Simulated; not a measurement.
# Na10S2Co2O4, PBE: a self-consistent calculation at fixed positions

Program: an electronic-structure code (development build), plane waves with its own PAW datasets. The cell is strained, with displaced atoms. It was generated, and needn't be a real material.

## Input

Lengths are in Å, energies in eV and positions fractional. Keys for the starting density, mixing and convergence are left out.

```yaml
crystal:
  lattice:
    - [9.076631, 0.05665, 0.118303]
    - [0.028325, 4.480225, 0.087268]
    - [4.641953, 0.181225, 7.926454]
  atoms:
    - { symbol: Na, position: [0.238232, 0.04685, 0.517973] }
    - { symbol: Na, position: [0.731837, 0.98129, 0.515137] }
    - { symbol: S, position: [0.993062, 0.520207, 0.507508] }
    - { symbol: S, position: [0.506236, 0.484625, 0.483164] }
    - { symbol: Na, position: [0.360945, 0.539741, 0.255895] }
    - { symbol: Na, position: [0.880432, 0.492732, 0.262812] }
    - { symbol: Na, position: [0.1176, 0.985468, 0.25431] }
    - { symbol: Na, position: [0.625238, 0.959012, 0.25945] }
    - { symbol: Na, position: [0.145449, 0.52958, 0.737597] }
    - { symbol: Na, position: [0.61501, 0.475485, 0.749332] }
    - { symbol: Na, position: [0.401014, 0.006509, 0.745085] }
    - { symbol: Na, position: [0.894648, 0.972115, 0.734653] }
    - { symbol: Co, position: [0.003187, 0.022198, 0.997306] }
    - { symbol: Co, position: [0.510506, 0.023883, 0.004387] }
    - { symbol: O, position: [0.386103, 0.028931, 0.224746] }
    - { symbol: O, position: [0.885715, 0.980489, 0.223353] }
    - { symbol: O, position: [0.101345, 0.972125, 0.781863] }
    - { symbol: O, position: [0.614242, 0.986016, 0.813531] }
kpoints:
  mp_grid: { grid: [3, 4, 3], shift: [0.5, 0.0, 0.5] }
magnetization:
  spin_polarized: false
scf:
  occupations: { method: fermi_dirac }
  lower_state_search: "off"
hamiltonian:
  pseudopotentials: { kind: paw }
  xc: pbe
basis:
  ecutwfc: 420
```

## Result

- Free energy: -29196.2465 eV per cell, -1622.0137 eV per atom (its zero depends on the PAW datasets)
- Energy extrapolated to zero smearing: -29195.9556 eV per cell
- Valence electrons: 160
- k-points at the start of the run: 19
- Spin: not polarised

Electrons near each atom are the smooth valence density's integral over a sphere (radii in Å: Na 1.40, S 1.32, Co 1.39, O 0.95). The spheres may overlap, only waves up to 11 Å⁻¹ are summed, and the values aren't ionic charges.

| Atom | Electrons |
|---|---|
| Na 1 | 8.50 |
| Na 2 | 8.37 |
| S 3 | 5.29 |
| S 4 | 5.29 |
| Na 5 | 8.43 |
| Na 6 | 8.44 |
| Na 7 | 8.42 |
| Na 8 | 8.44 |
| Na 9 | 8.53 |
| Na 10 | 8.40 |
| Na 11 | 8.34 |
| Na 12 | 8.52 |
| Co 13 | 17.42 |
| Co 14 | 18.48 |
| O 15 | 5.71 |
| O 16 | 5.69 |
| O 17 | 5.74 |
| O 18 | 5.93 |

Long-wave Fourier components of the smooth valence density, as its integral over the cell times exp(-iG·r), in electrons:

| h k l | d, Å | Re | Im |
|---|---|---|---|
| 1 0 1 | 7.948 | -0.82 | 0.60 |
| 0 0 1 | 7.861 | 6.63 | 0.72 |
| 1 0 0 | 7.772 | -0.27 | 0.28 |
| 1 0 2 | 4.590 | -3.39 | 0.23 |
| 2 0 1 | 4.537 | 57.2 | 0.56 |
| 1 0 -1 | 4.488 | -1.68 | 1.12 |
| 0 1 0 | 4.477 | 56.7 | 1.04 |
| 2 0 2 | 3.974 | 24.1 | -2.62 |
| 0 1 1 | 3.957 | 27.4 | -1.84 |
| 1 1 1 | 3.952 | -1.72 | 3.11 |
| 0 0 2 | 3.930 | -26.1 | -0.49 |
| 1 -1 0 | 3.895 | 2.49 | -0.53 |
| 2 0 0 | 3.886 | 28.0 | -5.26 |
| 1 1 0 | 3.865 | -1.66 | 5.54 |

This state isn't known to be the ground state.
